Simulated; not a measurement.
# YPb3, a composed functional: a self-consistent calculation at fixed positions

Program: an electronic-structure code (development build), plane waves with its own PAW datasets. The cell matches entry 1522335 of the Crystallography Open Database, at 0.980 times its volume per atom.

## Input

Lengths are in Å, energies in eV and positions fractional. Keys for the starting density, mixing and convergence are left out.

```yaml
crystal:
  lattice:
    - [4.781837, 0.0, 0.0]
    - [0.0, 4.781837, 0.0]
    - [0.0, 0.0, 4.781837]
  atoms:
    - { symbol: "Y", position: [0.0, 0.0, 0.0] }
    - { symbol: Pb, position: [0.0, 0.5, 0.5] }
    - { symbol: Pb, position: [0.5, 0.0, 0.5] }
    - { symbol: Pb, position: [0.5, 0.5, 0.0] }
kpoints:
  mp_grid: { grid: [4, 4, 4], shift: [0.5, 0.5, 0.5] }
magnetization:
  spin_polarized: false
scf:
  occupations: { method: fermi_dirac }
  lower_state_search: "off"
hamiltonian:
  pseudopotentials: { kind: paw }
  xc: { exchange: pbe, correlation: lda }
basis:
  ecutwfc: 420
```

## Result

- Free energy: -39903.2495 eV per cell, -9975.8124 eV per atom (its zero depends on the PAW datasets)
- Energy extrapolated to zero smearing: -39903.2049 eV per cell
- Valence electrons: 53
- k-points at the start of the run: 4
- Spin: not polarised

Electrons near each atom are the smooth valence density's integral over a sphere (radii in Å: Y 1.40, Pb 1.40). The spheres may overlap, only waves up to 11 Å⁻¹ are summed, and the values aren't ionic charges.

| Atom | Electrons |
|---|---|
| Y 1 | 8.87 |
| Pb 2 | 12.14 |
| Pb 3 | 12.14 |
| Pb 4 | 12.14 |

Long-wave Fourier components of the smooth valence density, as its integral over the cell times exp(-iG·r), in electrons:

| h k l | d, Å | Re | Im |
|---|---|---|---|
| 0 0 1 | 4.782 | -2.84 | 0.00 |
| 0 1 0 | 4.782 | -2.84 | 0.00 |
| 1 0 0 | 4.782 | -2.84 | 0.00 |
| 0 1 1 | 3.381 | -2.56 | 0.00 |
| 0 1 -1 | 3.381 | -2.56 | 0.00 |
| 1 0 1 | 3.381 | -2.56 | 0.00 |
| 1 0 -1 | 3.381 | -2.56 | 0.00 |
| 1 1 0 | 3.381 | -2.56 | 0.00 |
| 1 -1 0 | 3.381 | -2.56 | 0.00 |
| 1 1 1 | 2.761 | 25.2 | 0.00 |
| 1 1 -1 | 2.761 | 25.2 | 0.00 |
| 1 -1 1 | 2.761 | 25.2 | 0.00 |
| 1 -1 -1 | 2.761 | 25.2 | 0.00 |
| 0 0 2 | 2.391 | 20.8 | 0.00 |

This state isn't known to be the ground state.
